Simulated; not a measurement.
# YSbNi, HSE06: a self-consistent calculation at fixed positions

Program: an electronic-structure code (development build), plane waves with its own PAW datasets. The cell is strained, with displaced atoms. It was generated, and needn't be a real material.

## Input

Lengths are in Å, energies in eV and positions fractional. Keys for the starting density, mixing and convergence are left out.

```yaml
crystal:
  lattice:
    - [0.025723, 3.066907, 3.055298]
    - [3.056931, 0.019332, 3.061689]
    - [3.063281, 3.079649, 0.012981]
  atoms:
    - { symbol: "Y", position: [0.476764, 0.468702, 0.565227] }
    - { symbol: Sb, position: [0.906272, 0.102239, 0.990611] }
    - { symbol: Ni, position: [0.179709, 0.256217, 0.247026], spin: 2.0 }
kpoints:
  mp_grid: { grid: [3, 3, 3], shift: [0, 0, 0] }
magnetization:
  spin_polarized: true
scf:
  occupations: { method: fermi_dirac }
hamiltonian:
  pseudopotentials: { kind: paw }
  xc: hse06
basis:
  ecutwfc: 420
```

## Result

The hybrid ran on the mesh above. Its free energy and density were then corrected to a 5×5×5 mesh, by adding the change that a PBE run showed between the two meshes.

- Free energy: -16179.0651 eV per cell, -5393.0217 eV per atom (its zero depends on the PAW datasets)
- Valence electrons: 44
- k-points at the start of the run: 14
- Spin: collinear, with every site's spin moment under 0.01 μB

Electrons near each atom are the smooth valence density's integral over a sphere (radii in Å: Y 1.40, Sb 1.40, Ni 1.38). The spheres may overlap, only waves up to 11 Å⁻¹ are summed, and the values aren't ionic charges.

| Atom | Electrons |
|---|---|
| Y 1 | 9.24 |
| Sb 2 | 13.52 |
| Ni 3 | 18.16 |

Long-wave Fourier components of the smooth valence density, as the integral over the cell of the density times exp(-iG·r), in electrons:

| h k l | d, Å | Re | Im |
|---|---|---|---|
| 1 1 1 | 3.549 | -2.24 | 14.0 |
| 0 0 1 | 3.529 | 4.66 | -11.7 |
| 0 1 0 | 3.519 | 1.34 | -22.0 |
| 1 0 0 | 3.509 | 8.53 | -8.61 |
| 1 0 1 | 3.063 | -0.03 | -2.10 |
| 1 1 0 | 3.052 | 1.37 | -4.12 |
| 0 1 1 | 3.047 | -1.04 | -5.85 |
| 1 1 2 | 2.172 | 19.5 | 3.73 |
| 2 1 1 | 2.164 | 15.8 | 12.4 |
| 1 2 1 | 2.163 | 18.8 | 0.83 |
| 0 1 -1 | 2.160 | 18.7 | -2.91 |
| 1 0 -1 | 2.150 | 18.3 | 9.44 |
| 1 -1 0 | 2.149 | 15.2 | 11.0 |
| 2 1 2 | 1.853 | 9.47 | -2.23 |

This state isn't known to be the ground state.
